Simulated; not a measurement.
# C3Br8, PBE: a self-consistent calculation at fixed positions

Program: an electronic-structure code (development build), plane waves with its own PAW datasets. The system is an isolated atom, molecule or cluster in a periodic box.

## Input

Lengths are in Å, energies in eV and positions fractional. Keys for the starting density, mixing and convergence are left out.

```yaml
crystal:
  lattice:
    - [16.435879, 0.0, 0.0]
    - [0.0, 16.277421, 0.0]
    - [0.0, 0.0, 17.339968]
  atoms:
    - { symbol: C, position: [0.525731568, 0.470120691, 0.580700924] }
    - { symbol: C, position: [0.527042534, 0.519886041, 0.503797426] }
    - { symbol: C, position: [0.470107422, 0.494138573, 0.440170194] }
    - { symbol: Br, position: [0.412320197, 0.460660098, 0.623381646] }
    - { symbol: Br, position: [0.574083811, 0.360685411, 0.574402864] }
    - { symbol: Br, position: [0.589093841, 0.52932124, 0.66141642] }
    - { symbol: Br, position: [0.50921486, 0.639314589, 0.525547354] }
    - { symbol: Br, position: [0.642791953, 0.509442027, 0.461705357] }
    - { symbol: Br, position: [0.357208047, 0.528763986, 0.463002362] }
    - { symbol: Br, position: [0.470399214, 0.371954413, 0.42124822] }
    - { symbol: Br, position: [0.505278026, 0.546104891, 0.33858358] }
kpoints:
  mp_grid: { grid: [1, 1, 1], shift: [0.0, 0.0, 0.0] }
magnetization:
  spin_polarized: false
scf:
  occupations: { method: gaussian, width: 0.1477 }
  lower_state_search: "off"
hamiltonian:
  pseudopotentials: { kind: paw }
  xc: pbe
basis:
  ecutwfc: 420
```

## Result

- Free energy: -23014.5245 eV per cell, -2092.2295 eV per atom (its zero depends on the PAW datasets)
- Energy extrapolated to zero smearing: -23014.5245 eV per cell
- Valence electrons: 68
- k-points at the start of the run: 1
- Spin: not polarised

Electrons near each atom are the smooth valence density's integral over a sphere (radii in Å: C 1.06, Br 1.40). The spheres may overlap, only waves up to 11 Å⁻¹ are summed, and the values aren't ionic charges.

| Atom | Electrons |
|---|---|
| C 1 | 3.92 |
| C 2 | 4.14 |
| C 3 | 3.94 |
| Br 4 | 6.10 |
| Br 5 | 6.16 |
| Br 6 | 6.12 |
| Br 7 | 6.10 |
| Br 8 | 6.08 |
| Br 9 | 6.13 |
| Br 10 | 6.09 |
| Br 11 | 6.07 |

Long-wave Fourier components of the smooth valence density, as its integral over the cell times exp(-iG·r), in electrons:

| h k l | d, Å | Re | Im |
|---|---|---|---|
| 0 0 1 | 17.340 | -55.0 | 3.04 |
| 1 0 0 | 16.436 | -57.9 | 3.01 |
| 0 1 0 | 16.277 | -58.3 | -2.14 |
| 1 0 1 | 11.929 | 43.6 | -4.31 |
| 1 0 -1 | 11.929 | 49.4 | 0.35 |
| 0 1 1 | 11.868 | 48.2 | -0.52 |
| 0 1 -1 | 11.868 | 45.1 | 4.40 |
| 1 1 0 | 11.566 | 49.2 | -0.22 |
| 1 -1 0 | 11.566 | 48.9 | -4.21 |
| 1 1 1 | 9.622 | -38.5 | 1.59 |
| 1 1 -1 | 9.622 | -40.5 | -2.68 |
| 1 -1 1 | 9.622 | -35.0 | 4.80 |
| 1 -1 -1 | 9.622 | -41.8 | 1.47 |
| 0 0 2 | 8.670 | 27.0 | -3.09 |

This state isn't known to be the ground state.
